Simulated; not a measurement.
# Sb4Pt2O8, r2SCAN: a self-consistent calculation at fixed positions

Program: an electronic-structure code (development build), plane waves with its own PAW datasets. The cell is a known structure type with other elements put in, at an estimated volume. It was generated, and needn't be a real material.

## Input

Lengths are in Å, energies in eV and positions fractional. Keys for the starting density, mixing and convergence are left out.

```yaml
crystal:
  lattice:
    - [0.0, 0.0, 5.769802]
    - [4.209934, -4.209934, 2.884901]
    - [4.209934, 4.209934, -2.884901]
  atoms:
    - { symbol: Sb, position: [0.3222, 0.8556, 0.5] }
    - { symbol: Sb, position: [0.1778, 0.5, 0.8556] }
    - { symbol: Sb, position: [0.6778, 0.1444, 0.5] }
    - { symbol: Sb, position: [0.8222, 0.5, 0.1444] }
    - { symbol: Pt, position: [0.1699, 0.0, 0.0] }
    - { symbol: Pt, position: [0.6699, 0.0, 0.0] }
    - { symbol: O, position: [0.248, 0.112, 0.308] }
    - { symbol: O, position: [0.36, 0.692, 0.112] }
    - { symbol: O, position: [0.052, 0.888, 0.692] }
    - { symbol: O, position: [0.94, 0.308, 0.888] }
    - { symbol: O, position: [0.748, 0.692, 0.888] }
    - { symbol: O, position: [0.86, 0.888, 0.308] }
    - { symbol: O, position: [0.552, 0.308, 0.112] }
    - { symbol: O, position: [0.44, 0.112, 0.692] }
kpoints:
  mp_grid: { grid: [4, 3, 3], shift: [0.5, 0.5, 0.5] }
magnetization:
  spin_polarized: false
scf:
  occupations: { method: fermi_dirac }
  lower_state_search: "off"
hamiltonian:
  pseudopotentials: { kind: paw }
  xc: r2scan
basis:
  ecutwfc: 500
```

## Result

- Free energy: -55609.0363 eV per cell, -3972.0740 eV per atom (its zero depends on the PAW datasets)
- Energy extrapolated to zero smearing: -55608.9915 eV per cell
- Valence electrons: 144
- k-points at the start of the run: 12
- Spin: not polarised

Electrons near each atom are the smooth valence density's integral over a sphere (radii in Å: Sb 1.40, Pt 1.40, O 0.95). The spheres may overlap, only waves up to 11 Å⁻¹ are summed, and the values aren't ionic charges.

| Atom | Electrons |
|---|---|
| Sb 1 | 13.01 |
| Sb 2 | 13.01 |
| Sb 3 | 13.01 |
| Sb 4 | 13.01 |
| Pt 5 | 17.71 |
| Pt 6 | 17.71 |
| O 7 | 5.75 |
| O 8 | 5.75 |
| O 9 | 5.75 |
| O 10 | 5.75 |
| O 11 | 5.75 |
| O 12 | 5.75 |
| O 13 | 5.75 |
| O 14 | 5.75 |

Long-wave Fourier components of the smooth valence density, as its integral over the cell times exp(-iG·r), in electrons:

| h k l | d, Å | Re | Im |
|---|---|---|---|
| 0 0 1 | 5.954 | 30.6 | 0.00 |
| 0 1 0 | 5.954 | 30.6 | 0.00 |
| 0 1 1 | 4.210 | -10.5 | 0.00 |
| 0 1 -1 | 4.210 | -10.5 | 0.00 |
| 1 0 1 | 3.153 | 19.0 | 9.55 |
| 1 0 -2 | 3.153 | -19.0 | -9.55 |
| 1 1 1 | 3.153 | -19.0 | -9.55 |
| 1 1 -2 | 3.153 | 19.0 | 9.55 |
| 1 2 0 | 3.153 | 19.0 | 9.55 |
| 1 2 -1 | 3.153 | -19.0 | -9.55 |
| 1 -1 0 | 3.153 | -19.0 | -9.55 |
| 1 -1 -1 | 3.153 | 19.0 | 9.55 |
| 0 0 2 | 2.977 | 24.4 | 0.00 |
| 0 2 0 | 2.977 | 24.4 | 0.00 |

This state isn't known to be the ground state.
